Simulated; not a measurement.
# Fe2K2S4, PBE +U: a self-consistent calculation at fixed positions

Program: an electronic-structure code (development build), plane waves with its own PAW datasets. The cell matches entry 1008338 of the Crystallography Open Database, at 0.992 times its volume per atom.

## Input

Lengths are in Å, energies in eV and positions fractional. Keys for the starting density, mixing and convergence are left out.

```yaml
crystal:
  lattice:
    - [3.53190099, 5.63538635, 0.0]
    - [3.53190099, -5.63538635, 0.0]
    - [2.11886139, 0.0, -4.94368418]
  atoms:
    - { symbol: Fe, position: [0.99668, 0.00332, 0.75], spin: 4, spin_axis: [0.90757, 0.02581, 0.4191] }
    - { symbol: Fe, position: [0.00332, 0.99668, 0.25], spin: 4, spin_axis: [0.41809, -0.36565, -0.83156] }
    - { symbol: K, position: [0.3572, 0.6428, 0.75] }
    - { symbol: K, position: [0.6428, 0.3572, 0.25] }
    - { symbol: S, position: [0.3058, 0.0862, 0.8932] }
    - { symbol: S, position: [0.9138, 0.6942, 0.6068] }
    - { symbol: S, position: [0.6942, 0.9138, 0.1068] }
    - { symbol: S, position: [0.0862, 0.3058, 0.3932] }
kpoints:
  mp_grid: { grid: [3, 3, 4], shift: [0.5, 0.5, 0.5] }
magnetization:
  noncollinear: true
  spin_orbit: false
scf:
  occupations: { method: fermi_dirac }
hamiltonian:
  pseudopotentials: { kind: paw }
  xc: pbe
  hubbard:
    projectors: all-electron-ortho-atomic
    sites: [{ species: Fe, l: d, u_eff: 5.94 }]
basis:
  ecutwfc: 420
```

## Result

- Free energy: -15644.9162 eV per cell, -1955.6145 eV per atom (its zero depends on the PAW datasets)
- Energy extrapolated to zero smearing: -15644.9159 eV per cell
- Valence electrons: 74
- k-points at the start of the run: 36
- Spin: spinor wavefunctions
- Total spin moment of the cell: about (0.0, 0.0, 0.0) μB

Electrons near each atom are the smooth valence density's integral over a sphere (radii in Å: Fe 1.40, K 1.40, S 1.32). The spheres may overlap, only waves up to 11 Å⁻¹ are summed, and the values aren't ionic charges. The spin moments are the program's own, under a smooth weight round each atom that overlaps its neighbours', so an atom can show some of a neighbour's spin and they needn't add up to the total.

| Atom | Electrons | Spin moment (x, y, z), μB |
|---|---|---|
| Fe 1 | 15.84 | 1.18, 0.96, 3.05 |
| Fe 2 | 15.84 | -1.19, -0.96, -3.05 |
| K 3 | 7.82 | 0.00, 0.00, 0.00 |
| K 4 | 7.82 | 0.00, 0.00, 0.00 |
| S 5 | 5.44 | 0.00, 0.00, 0.00 |
| S 6 | 5.44 | 0.00, 0.00, 0.00 |
| S 7 | 5.44 | 0.00, 0.00, 0.00 |
| S 8 | 5.44 | 0.00, 0.00, 0.00 |

Eigenvalues of the Hubbard occupation matrices (spin and orbital together):

- Fe 1 3d: 0.10 0.13 0.32 0.39 0.40 0.98 0.99 0.99 0.99 1.00
- Fe 2 3d: 0.10 0.13 0.32 0.39 0.40 0.98 0.99 0.99 0.99 1.00

Long-wave Fourier components of the smooth valence density, as its integral over the cell times exp(-iG·r), in electrons:

| h k l | d, Å | Re | Im |
|---|---|---|---|
| 1 -1 0 | 5.635 | 28.8 | 0.00 |
| 0 1 0 | 5.626 | 24.2 | 0.00 |
| 1 0 0 | 5.626 | 24.2 | 0.00 |
| 0 1 1 | 4.566 | -3.99 | 0.00 |
| 1 0 1 | 4.566 | 3.99 | 0.00 |
| 1 -1 1 | 3.716 | -3.84 | 0.00 |
| 1 -1 -1 | 3.716 | 3.84 | 0.00 |
| 1 -2 0 | 3.252 | 31.1 | 0.00 |
| 2 -1 0 | 3.252 | 31.1 | 0.00 |
| 1 1 0 | 3.246 | 25.0 | 0.00 |
| 0 1 -1 | 3.210 | 15.0 | 0.00 |
| 1 0 -1 | 3.210 | -15.0 | 0.00 |
| 1 -2 -1 | 3.002 | 1.97 | 0.00 |
| 2 -1 1 | 3.002 | -1.97 | 0.00 |

This state isn't known to be the ground state.
